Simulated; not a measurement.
# O4BeS, PBE: a self-consistent calculation at fixed positions

Program: an electronic-structure code (development build), plane waves with its own PAW datasets. The cell is a crystal's, with a point defect. It was generated, and needn't be a real material. It carries a charge of -2 e.

## Input

Lengths are in Å, energies in eV and positions fractional. Keys for the starting density, mixing and convergence are left out.

```yaml
crystal:
  lattice:
    - [-0.030671, 4.669093, 0.042543]
    - [4.594252, -0.030671, 0.059171]
    - [2.236325, 2.286522, -3.464432]
  atoms:
    - { symbol: O, position: [0.998869, 0.001632, 0.9893] }
    - { symbol: Be, position: [0.747044, 0.248118, 0.501082] }
    - { symbol: O, position: [0.366322, 0.00557, 0.735093] }
    - { symbol: S, position: [0.99602, 0.097989, 0.261683] }
    - { symbol: O, position: [0.895274, 0.260921, 0.743915] }
    - { symbol: O, position: [0.740237, 0.631304, 0.264386] }
kpoints:
  mp_grid: { grid: [5, 5, 5], shift: [0.5, 0.5, 0.0] }
magnetization:
  spin_polarized: false
scf:
  occupations: { method: fermi_dirac }
  lower_state_search: "off"
hamiltonian:
  pseudopotentials: { kind: paw }
  xc: pbe
total_charge: -2
basis:
  ecutwfc: 420
```

## Result

- Free energy: -3241.2476 eV per cell, -540.2079 eV per atom (its zero depends on the PAW datasets)
- Energy extrapolated to zero smearing: -3241.2394 eV per cell
- Valence electrons: 34
- k-points at the start of the run: 63
- Spin: not polarised

Electrons near each atom are the smooth valence density's integral over a sphere (radii in Å: O 0.95, Be 1.31, S 1.32). The spheres may overlap, only waves up to 11 Å⁻¹ are summed, and the values aren't ionic charges.

| Atom | Electrons |
|---|---|
| O 1 | 6.03 |
| Be 2 | 5.30 |
| O 3 | 5.77 |
| S 4 | 6.75 |
| O 5 | 5.79 |
| O 6 | 5.77 |

Long-wave Fourier components of the smooth valence density, as the integral over the cell of the density times exp(-iG·r), in electrons:

| h k l | d, Å | Re | Im |
|---|---|---|---|
| 1 0 0 | 3.922 | 8.63 | 5.49 |
| 0 1 0 | 3.891 | 8.89 | -4.58 |
| 1 0 1 | 3.856 | 10.3 | -3.56 |
| 0 1 1 | 3.800 | 10.9 | 6.37 |
| 0 0 1 | 3.514 | 2.21 | 1.81 |
| 1 -1 0 | 3.296 | 3.44 | -1.20 |
| 1 1 1 | 3.252 | 5.90 | 1.25 |
| 1 1 0 | 2.425 | 2.00 | -9.62 |
| 1 -1 1 | 2.411 | 2.39 | -8.65 |
| 1 -1 -1 | 2.398 | 4.89 | 9.21 |
| 1 1 2 | 2.350 | 5.06 | 9.91 |
| 2 0 1 | 2.334 | -3.67 | 2.39 |
| 0 2 1 | 2.296 | -1.93 | 0.54 |
| 1 0 -1 | 2.110 | -0.70 | 0.03 |

This state isn't known to be the ground state.
